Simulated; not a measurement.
# Ni2Mn6N2, PBE: a self-consistent calculation at fixed positions

Program: an electronic-structure code (development build), plane waves with its own PAW datasets. The cell is strained, with displaced atoms. It was generated, and needn't be a real material.

## Input

Lengths are in Å, energies in eV and positions fractional. Keys for the starting density, mixing and convergence are left out.

```yaml
crystal:
  lattice:
    - [3.902627, 0.016286, -3.911939]
    - [0.004633, 3.915645, -0.011653]
    - [3.921785, -0.00702, 3.931097]
  atoms:
    - { symbol: Ni, position: [0.96442, 0.995011, 0.985032] }
    - { symbol: Ni, position: [0.47717, 0.008728, 0.528122] }
    - { symbol: Mn, position: [0.23468, 0.513217, 0.769032] }
    - { symbol: Mn, position: [0.776395, 0.467693, 0.222247] }
    - { symbol: Mn, position: [0.028949, 0.04954, 0.499115] }
    - { symbol: Mn, position: [0.491824, 0.010146, 0.015721] }
    - { symbol: Mn, position: [0.280811, 0.507009, 0.253244] }
    - { symbol: Mn, position: [0.748383, 0.484408, 0.745767] }
    - { symbol: "N", position: [0.992079, 0.47803, 0.485383] }
    - { symbol: "N", position: [0.489386, 0.479382, 0.046649] }
kpoints:
  mp_grid: { grid: [3, 5, 3], shift: [0.5, 0.5, 0.5] }
magnetization:
  spin_polarized: false
scf:
  occupations: { method: fermi_dirac }
  lower_state_search: "off"
hamiltonian:
  pseudopotentials: { kind: paw }
  xc: pbe
basis:
  ecutwfc: 420
```

## Result

- Free energy: -35838.0543 eV per cell, -3583.8054 eV per atom (its zero depends on the PAW datasets)
- Energy extrapolated to zero smearing: -35837.7643 eV per cell
- Valence electrons: 136
- k-points at the start of the run: 23
- Spin: not polarised

Electrons near each atom are the smooth valence density's integral over a sphere (radii in Å: Ni 1.38, Mn 1.40, N 1.02). The spheres may overlap, only waves up to 11 Å⁻¹ are summed, and the values aren't ionic charges.

| Atom | Electrons |
|---|---|
| Ni 1 | 17.52 |
| Ni 2 | 17.46 |
| Mn 3 | 14.62 |
| Mn 4 | 15.14 |
| Mn 5 | 15.22 |
| Mn 6 | 14.94 |
| Mn 7 | 15.51 |
| Mn 8 | 14.63 |
| N 9 | 5.22 |
| N 10 | 5.39 |

Long-wave Fourier components of the smooth valence density, as the integral over the cell of the density times exp(-iG·r), in electrons:

| h k l | d, Å | Re | Im |
|---|---|---|---|
| 0 0 1 | 5.553 | 3.23 | 1.48 |
| 1 0 0 | 5.526 | 0.35 | -1.75 |
| 1 0 -1 | 3.921 | -0.81 | 5.12 |
| 0 1 0 | 3.916 | -1.50 | -7.94 |
| 1 0 1 | 3.912 | -1.44 | 9.16 |
| 0 1 -1 | 3.204 | -0.19 | -0.14 |
| 1 1 0 | 3.204 | 2.26 | -2.93 |
| 0 1 1 | 3.196 | -3.55 | 7.40 |
| 1 -1 0 | 3.186 | -5.18 | 0.65 |
| 1 1 -1 | 2.779 | 12.9 | 12.6 |
| 0 0 2 | 2.776 | 11.6 | -6.29 |
| 1 1 1 | 2.771 | 12.6 | 7.45 |
| 1 -1 1 | 2.764 | 11.9 | 0.37 |
| 2 0 0 | 2.763 | 11.4 | 12.5 |

This state isn't known to be the ground state. Spin polarisation was switched off, and a magnetic state may lie much lower.
